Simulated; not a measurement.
# Mn4Au4Sb3As, a composed functional: a self-consistent calculation at fixed positions

Program: an electronic-structure code (development build), plane waves with its own PAW datasets. The cell is a crystal's, with a point defect. It was generated, and needn't be a real material.

## Input

Lengths are in Å, energies in eV and positions fractional. Keys for the starting density, mixing and convergence are left out.

```yaml
crystal:
  lattice:
    - [-3.136072, 0.002725, 3.123276]
    - [3.145224, -6.279991, 3.126979]
    - [3.152417, 6.292633, 3.14507]
  atoms:
    - { symbol: Mn, position: [0.999569, 0.239977, 0.727475] }
    - { symbol: Mn, position: [0.090333, 0.78749, 0.240762] }
    - { symbol: Mn, position: [0.507402, 0.287769, 0.282064] }
    - { symbol: Mn, position: [0.437813, 0.785629, 0.761812] }
    - { symbol: Au, position: [0.014959, 0.115977, 0.35427] }
    - { symbol: Au, position: [0.979604, 0.612083, 0.876181] }
    - { symbol: Au, position: [0.479779, 0.13328, 0.872646] }
    - { symbol: Au, position: [0.50052, 0.6169, 0.367777] }
    - { symbol: Sb, position: [0.03419, 0.969332, 0.992628] }
    - { symbol: Sb, position: [0.01025, 0.494984, 0.486189] }
    - { symbol: As, position: [0.548541, 0.030873, 0.50537] }
    - { symbol: Sb, position: [0.456825, 0.516674, 0.995866] }
kpoints:
  mp_grid: { grid: [4, 3, 3], shift: [0.0, 0.5, 0.0] }
magnetization:
  spin_polarized: false
scf:
  occupations: { method: fermi_dirac }
  lower_state_search: "off"
hamiltonian:
  pseudopotentials: { kind: paw }
  xc:
    exchange: { pbe: { weight: 1.0, kappa: 0.65, mu: 0.2367 } }
    correlation: lyp
basis:
  ecutwfc: 420
```

## Result

- Free energy: -92554.1357 eV per cell, -7712.8446 eV per atom (its zero depends on the PAW datasets)
- Energy extrapolated to zero smearing: -92553.5657 eV per cell
- Valence electrons: 196
- k-points at the start of the run: 19
- Spin: not polarised

Electrons near each atom are the smooth valence density's integral over a sphere (radii in Å: Mn 1.40, Au 1.40, Sb 1.40, As 1.40). The spheres may overlap, only waves up to 11 Å⁻¹ are summed, and the values aren't ionic charges.

| Atom | Electrons |
|---|---|
| Mn 1 | 14.21 |
| Mn 2 | 14.42 |
| Mn 3 | 14.37 |
| Mn 4 | 14.31 |
| Au 5 | 18.15 |
| Au 6 | 18.17 |
| Au 7 | 18.03 |
| Au 8 | 18.10 |
| Sb 9 | 13.30 |
| Sb 10 | 13.20 |
| As 11 | 13.96 |
| Sb 12 | 13.26 |

Long-wave Fourier components of the smooth valence density, as its integral over the cell times exp(-iG·r), in electrons:

| h k l | d, Å | Re | Im |
|---|---|---|---|
| 0 0 1 | 7.267 | -1.08 | -1.54 |
| 0 1 0 | 7.248 | 2.40 | -1.00 |
| 0 1 -1 | 6.286 | -1.19 | 7.43 |
| 0 1 1 | 4.444 | 0.68 | 14.1 |
| 1 0 0 | 4.426 | -1.22 | -14.8 |
| 0 1 -2 | 3.795 | -6.43 | 6.53 |
| 0 2 -1 | 3.787 | -5.51 | 6.55 |
| 1 0 -1 | 3.784 | 4.57 | -8.26 |
| 1 -1 0 | 3.784 | -5.91 | -3.55 |
| 1 0 1 | 3.776 | -0.05 | -7.36 |
| 1 1 0 | 3.771 | 12.3 | 0.55 |
| 0 0 2 | 3.634 | -7.89 | 57.7 |
| 0 2 0 | 3.624 | 1.23 | -41.2 |
| 1 -1 1 | 3.621 | -1.12 | -58.7 |

This state isn't known to be the ground state.
